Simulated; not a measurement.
# In3Ir3Sm3, PBE: a self-consistent calculation at fixed positions

Program: an electronic-structure code (development build), plane waves with its own PAW datasets. The cell is a known structure type with other elements put in, then strained and with its atoms displaced. It was generated, and needn't be a real material.

## Input

Lengths are in Å, energies in eV and positions fractional. Keys for the starting density, mixing and convergence are left out.

```yaml
crystal:
  lattice:
    - [3.775438, 6.629194, 0.008283]
    - [-3.903857, 6.703337, 0.274085]
    - [-0.140708, 0.086301, 3.947525]
  atoms:
    - { symbol: In, position: [0.759445, 0.263426, 0.011651] }
    - { symbol: In, position: [0.274705, 0.963188, 0.96969] }
    - { symbol: In, position: [0.016189, 0.742268, 0.044238] }
    - { symbol: Ir, position: [0.975096, 0.039144, 0.412044] }
    - { symbol: Ir, position: [0.302048, 0.347272, 0.021365] }
    - { symbol: Ir, position: [0.634767, 0.707379, 0.02731] }
    - { symbol: Sm, position: [0.383479, 0.604191, 0.461271] }
    - { symbol: Sm, position: [0.613235, 0.005427, 0.465061] }
    - { symbol: Sm, position: [0.970434, 0.428172, 0.46724] }
kpoints:
  mp_grid: { grid: [3, 3, 5], shift: [0.5, 0.0, 0.0] }
magnetization:
  spin_polarized: false
scf:
  occupations: { method: fermi_dirac }
  lower_state_search: "off"
hamiltonian:
  pseudopotentials: { kind: paw }
  xc: pbe
basis:
  ecutwfc: 420
```

## Result

- Free energy: -77322.4337 eV per cell, -8591.3815 eV per atom (its zero depends on the PAW datasets)
- Energy extrapolated to zero smearing: -77321.2979 eV per cell
- Valence electrons: 138
- k-points at the start of the run: 23
- Spin: not polarised

Electrons near each atom are the smooth valence density's integral over a sphere (radii in Å: In 1.40, Ir 1.40, Sm 1.40). The spheres may overlap, only waves up to 11 Å⁻¹ are summed, and the values aren't ionic charges.

| Atom | Electrons |
|---|---|
| In 1 | 11.91 |
| In 2 | 11.71 |
| In 3 | 11.66 |
| Ir 4 | 16.24 |
| Ir 5 | 15.86 |
| Ir 6 | 16.02 |
| Sm 7 | 13.78 |
| Sm 8 | 13.77 |
| Sm 9 | 13.79 |

Long-wave Fourier components of the smooth valence density, as its integral over the cell times exp(-iG·r), in electrons:

| h k l | d, Å | Re | Im |
|---|---|---|---|
| 0 1 0 | 6.693 | 2.03 | 3.07 |
| 1 1 0 | 6.661 | 3.15 | -1.22 |
| 1 0 0 | 6.595 | 3.19 | 0.64 |
| 0 0 1 | 3.938 | 9.50 | -19.1 |
| 1 2 0 | 3.871 | 15.5 | -2.33 |
| 1 -1 0 | 3.832 | 3.39 | 15.9 |
| 2 1 0 | 3.814 | 16.7 | -1.14 |
| 0 1 1 | 3.522 | -4.22 | 3.18 |
| 1 1 1 | 3.454 | -4.31 | -6.09 |
| 1 0 -1 | 3.441 | -11.4 | -0.72 |
| 0 2 0 | 3.346 | 5.42 | 1.41 |
| 2 2 0 | 3.330 | 7.62 | -3.99 |
| 1 1 -1 | 3.329 | -10.7 | 1.40 |
| 1 0 1 | 3.324 | -5.08 | -11.1 |

This state isn't known to be the ground state.
